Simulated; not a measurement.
# PdIF, B3LYP: a self-consistent calculation at fixed positions

Program: an electronic-structure code (development build), plane waves with its own PAW datasets. The system is an isolated atom, molecule or cluster in a periodic box.

## Input

Lengths are in Å, energies in eV and positions fractional. Keys for the starting density, mixing and convergence are left out.

```yaml
crystal:
  lattice:
    - [14.205385, 0.0, 0.0]
    - [0.0, 14.233292, 0.0]
    - [0.0, 0.0, 14.789777]
  atoms:
    - { symbol: Pd, position: [0.513995667, 0.488014375, 0.514773428] }
    - { symbol: I, position: [0.417778977, 0.583040142, 0.401271178] }
    - { symbol: F, position: [0.582221023, 0.416959858, 0.598728822] }
kpoints:
  mp_grid: { grid: [1, 1, 1], shift: [0, 0, 0] }
magnetization:
  spin_polarized: false
scf:
  occupations: { method: fermi_dirac }
hamiltonian:
  pseudopotentials: { kind: paw }
  xc: b3lyp
basis:
  ecutwfc: 420
```

## Result

- Free energy: -15321.7269 eV per cell, -5107.2423 eV per atom (its zero depends on the PAW datasets)
- Valence electrons: 42
- k-points at the start of the run: 1
- Spin: not polarised

Electrons near each atom are the smooth valence density's integral over a sphere (radii in Å: Pd 1.40, I 1.40, F 0.96). The spheres may overlap, only waves up to 11 Å⁻¹ are summed, and the values aren't ionic charges.

| Atom | Electrons |
|---|---|
| Pd 1 | 17.11 |
| I 2 | 15.07 |
| F 3 | 6.69 |

Long-wave Fourier components of the smooth valence density, as its integral over the cell times exp(-iG·r), in electrons:

| h k l | d, Å | Re | Im |
|---|---|---|---|
| 0 0 1 | 14.790 | -36.6 | -3.89 |
| 0 1 0 | 14.233 | -37.8 | 3.39 |
| 1 0 0 | 14.205 | -37.9 | -3.17 |
| 0 1 1 | 10.255 | 40.1 | 0.60 |
| 0 1 -1 | 10.255 | 26.3 | -5.46 |
| 1 0 1 | 10.245 | 26.4 | 5.28 |
| 1 0 -1 | 10.245 | 40.1 | -0.83 |
| 1 1 0 | 10.055 | 40.2 | -0.23 |
| 1 -1 0 | 10.055 | 28.4 | 5.11 |
| 1 1 1 | 8.315 | -35.1 | -3.32 |
| 1 1 -1 | 8.315 | -35.0 | 3.76 |
| 1 -1 1 | 8.315 | -13.9 | -4.66 |
| 1 -1 -1 | 8.315 | -37.3 | -2.38 |
| 0 0 2 | 7.395 | 23.2 | 5.04 |

This state isn't known to be the ground state.
